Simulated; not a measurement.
# Ru2Na2O4, PBE: a self-consistent calculation at fixed positions

Program: an electronic-structure code (development build), plane waves with its own PAW datasets. The cell is strained, with displaced atoms. It was generated, and needn't be a real material.

## Input

Lengths are in Å, energies in eV and positions fractional. Keys for the starting density, mixing and convergence are left out.

```yaml
crystal:
  lattice:
    - [4.58046, 2.62055, -0.039977]
    - [-1.535313, 2.63526, -0.06387]
    - [1.548579, 0.751754, 5.477362]
  atoms:
    - { symbol: Ru, position: [0.983367, 0.516502, 0.517908] }
    - { symbol: Ru, position: [0.511492, 0.005835, 0.490056] }
    - { symbol: Na, position: [0.016631, 0.012728, 0.995114] }
    - { symbol: Na, position: [0.497277, 0.494743, 0.006743] }
    - { symbol: O, position: [0.263631, 0.491177, 0.71202] }
    - { symbol: O, position: [0.764481, 0.99465, 0.705734] }
    - { symbol: O, position: [0.229603, 0.012233, 0.289358] }
    - { symbol: O, position: [0.728887, 0.496103, 0.301221] }
kpoints:
  mp_grid: { grid: [4, 6, 4], shift: [0.0, 0.5, 0.0] }
magnetization:
  spin_polarized: false
scf:
  occupations: { method: fermi_dirac }
  lower_state_search: "off"
hamiltonian:
  pseudopotentials: { kind: paw }
  xc: pbe
basis:
  ecutwfc: 420
```

## Result

- Free energy: -16998.2564 eV per cell, -2124.7821 eV per atom (its zero depends on the PAW datasets)
- Energy extrapolated to zero smearing: -16998.1151 eV per cell
- Valence electrons: 74
- k-points at the start of the run: 48
- Spin: not polarised

Electrons near each atom are the smooth valence density's integral over a sphere (radii in Å: Ru 1.40, Na 1.40, O 0.95). The spheres may overlap, only waves up to 11 Å⁻¹ are summed, and the values aren't ionic charges.

| Atom | Electrons |
|---|---|
| Ru 1 | 15.43 |
| Ru 2 | 15.42 |
| Na 3 | 8.50 |
| Na 4 | 8.49 |
| O 5 | 5.66 |
| O 6 | 5.73 |
| O 7 | 5.65 |
| O 8 | 5.72 |

Long-wave Fourier components of the smooth valence density, as the integral over the cell of the density times exp(-iG·r), in electrons:

| h k l | d, Å | Re | Im |
|---|---|---|---|
| 0 0 1 | 5.487 | -16.8 | 0.65 |
| 1 0 0 | 5.047 | -0.07 | 1.27 |
| 1 0 1 | 4.411 | -0.05 | -0.94 |
| 1 0 -1 | 3.269 | 0.18 | -5.50 |
| 0 1 0 | 3.048 | 0.02 | -0.68 |
| 1 0 2 | 2.774 | -0.32 | -0.98 |
| 0 0 2 | 2.743 | 15.6 | -0.65 |
| 0 1 -1 | 2.713 | 0.47 | 0.01 |
| 0 1 1 | 2.618 | -0.37 | -2.28 |
| 1 1 0 | 2.615 | -3.11 | 0.10 |
| 1 -1 0 | 2.603 | -1.71 | -1.64 |
| 2 0 1 | 2.599 | -3.38 | -1.27 |
| 1 -1 1 | 2.543 | 13.0 | 0.70 |
| 2 0 0 | 2.524 | 12.8 | -1.21 |

This state isn't known to be the ground state.
